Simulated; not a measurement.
# Cr2F11Ir2CsRh, PBE: a self-consistent calculation at fixed positions

Program: an electronic-structure code (development build), plane waves with its own PAW datasets. The cell is a crystal's, with a point defect. It was generated, and needn't be a real material.

## Input

Lengths are in Å, energies in eV and positions fractional. Keys for the starting density, mixing and convergence are left out.

```yaml
crystal:
  lattice:
    - [0.028332, 5.712217, 0.021013]
    - [5.655057, 0.028332, -0.160184]
    - [3.041395, 2.844078, -7.531411]
  atoms:
    - { symbol: Cr, position: [0.624212, 0.624205, 0.754743] }
    - { symbol: Cr, position: [0.373051, 0.374784, 0.250429] }
    - { symbol: F, position: [0.577034, 0.581467, 0.268109] }
    - { symbol: F, position: [0.594273, 0.135848, 0.275232] }
    - { symbol: F, position: [0.135468, 0.137097, 0.268562] }
    - { symbol: F, position: [0.148589, 0.584283, 0.265056] }
    - { symbol: F, position: [0.418781, 0.855981, 0.729493] }
    - { symbol: F, position: [0.404805, 0.402667, 0.73855] }
    - { symbol: F, position: [0.852303, 0.415222, 0.727272] }
    - { symbol: F, position: [0.85246, 0.862807, 0.729933] }
    - { symbol: F, position: [0.24841, 0.247856, 0.504761] }
    - { symbol: F, position: [0.755237, 0.745868, 0.495836] }
    - { symbol: F, position: [0.507991, 0.500689, 0.997785] }
    - { symbol: Ir, position: [0.754001, 0.243339, 0.504176] }
    - { symbol: Ir, position: [0.245917, 0.746886, 0.502345] }
    - { symbol: Cs, position: [0.010286, 0.002548, 0.99836] }
    - { symbol: Rh, position: [0.409628, 0.035641, 0.152252] }
kpoints:
  mp_grid: { grid: [4, 4, 3], shift: [0.0, 0.5, 0.0] }
magnetization:
  spin_polarized: false
scf:
  occupations: { method: fermi_dirac }
  lower_state_search: "off"
hamiltonian:
  pseudopotentials: { kind: paw }
  xc: pbe
basis:
  ecutwfc: 420
```

## Result

- Free energy: -51576.3632 eV per cell, -3033.9037 eV per atom (its zero depends on the PAW datasets)
- Energy extrapolated to zero smearing: -51575.9045 eV per cell
- Valence electrons: 165
- k-points at the start of the run: 24
- Spin: not polarised

Electrons near each atom are the smooth valence density's integral over a sphere (radii in Å: Cr 1.40, F 0.96, Ir 1.40, Cs 1.40, Rh 1.40). The spheres may overlap, only waves up to 11 Å⁻¹ are summed, and the values aren't ionic charges.

| Atom | Electrons |
|---|---|
| Cr 1 | 15.65 |
| Cr 2 | 15.80 |
| F 3 | 6.74 |
| F 4 | 6.78 |
| F 5 | 6.87 |
| F 6 | 6.74 |
| F 7 | 6.73 |
| F 8 | 6.70 |
| F 9 | 6.72 |
| F 10 | 6.71 |
| F 11 | 6.66 |
| F 12 | 6.65 |
| F 13 | 6.80 |
| Ir 14 | 15.27 |
| Ir 15 | 15.37 |
| Cs 16 | 6.71 |
| Rh 17 | 16.82 |

Long-wave Fourier components of the smooth valence density, as its integral over the cell times exp(-iG·r), in electrons:

| h k l | d, Å | Re | Im |
|---|---|---|---|
| 0 0 1 | 7.453 | -27.5 | -11.8 |
| 0 1 1 | 5.381 | -17.6 | -13.0 |
| 1 0 0 | 5.347 | -34.6 | -7.91 |
| 1 0 1 | 5.320 | -37.8 | 4.62 |
| 0 1 0 | 5.188 | -8.40 | -3.63 |
| 1 1 1 | 4.037 | 10.7 | 5.02 |
| 1 -1 0 | 3.996 | 12.4 | -7.88 |
| 0 1 2 | 3.837 | 12.7 | -10.7 |
| 1 0 -1 | 3.763 | 18.4 | -12.3 |
| 1 0 2 | 3.735 | 17.4 | 10.8 |
| 0 0 2 | 3.727 | -25.6 | -11.5 |
| 0 1 -1 | 3.633 | 26.6 | 8.30 |
| 1 1 2 | 3.601 | 20.1 | 11.4 |
| 1 -1 -1 | 3.588 | 23.1 | -12.8 |

This state isn't known to be the ground state.
